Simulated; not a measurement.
# Sn2S4, a composed functional: a self-consistent calculation at fixed positions

Program: an electronic-structure code (development build), plane waves with its own PAW datasets. The cell is strained, with displaced atoms. It was generated, and needn't be a real material.

## Input

Lengths are in Å, energies in eV and positions fractional. Keys for the starting density, mixing and convergence are left out.

```yaml
crystal:
  lattice:
    - [5.35712, 2.970371, 0.051651]
    - [-1.863878, 3.105768, -0.012789]
    - [3.659694, -0.061843, 5.300566]
  atoms:
    - { symbol: Sn, position: [0.967468, 0.975323, 0.030242] }
    - { symbol: Sn, position: [0.532978, 0.397138, 0.968255] }
    - { symbol: S, position: [0.197879, 0.106312, 0.268751] }
    - { symbol: S, position: [0.718218, 0.523176, 0.284543] }
    - { symbol: S, position: [0.31697, 0.324448, 0.717513] }
    - { symbol: S, position: [0.820324, 0.818312, 0.722144] }
kpoints:
  mp_grid: { grid: [2, 4, 2], shift: [0, 0, 0] }
magnetization:
  spin_polarized: false
scf:
  occupations: { method: methfessel_paxton, width: 0.0117 }
hamiltonian:
  pseudopotentials: { kind: paw }
  xc:
    exchange: pbe
    correlation: pbe
    exx: { coeff: 0.467, omega: 0.106 }
basis:
  ecutwfc: 420
```

## Result

The hybrid ran on the mesh above. Its free energy and density were then corrected to a 4×5×4 mesh, by adding the change that a PBE run showed between the two meshes.

- Free energy: -15676.8978 eV per cell, -2612.8163 eV per atom (its zero depends on the PAW datasets)
- Valence electrons: 52
- k-points at the start of the run: 12
- Spin: not polarised

Electrons near each atom are the smooth valence density's integral over a sphere (radii in Å: Sn 1.40, S 1.32). The spheres may overlap, only waves up to 11 Å⁻¹ are summed, and the values aren't ionic charges.

| Atom | Electrons |
|---|---|
| Sn 1 | 12.47 |
| Sn 2 | 12.30 |
| S 3 | 5.39 |
| S 4 | 5.58 |
| S 5 | 5.35 |
| S 6 | 5.50 |

Long-wave Fourier components of the smooth valence density, as its integral over the cell times exp(-iG·r), in electrons:

| h k l | d, Å | Re | Im |
|---|---|---|---|
| 1 0 1 | 5.332 | 0.21 | -0.60 |
| 0 0 1 | 5.268 | 18.8 | 0.07 |
| 1 0 0 | 5.254 | 0.65 | 4.51 |
| 0 1 -1 | 3.431 | 2.43 | -1.20 |
| 0 1 0 | 3.416 | 0.92 | -5.50 |
| 1 -1 1 | 3.164 | 9.09 | -3.20 |
| 1 1 0 | 3.070 | 10.9 | 5.27 |
| 1 0 2 | 3.069 | -1.07 | -2.95 |
| 2 0 1 | 3.061 | 10.7 | 0.80 |
| 1 0 -1 | 3.024 | 0.03 | 6.55 |
| 1 -1 2 | 2.730 | 8.12 | -3.46 |
| 1 -1 0 | 2.695 | 18.9 | -8.29 |
| 2 0 2 | 2.666 | 22.2 | -1.06 |
| 1 1 1 | 2.656 | 6.28 | 3.60 |

This state isn't known to be the ground state.
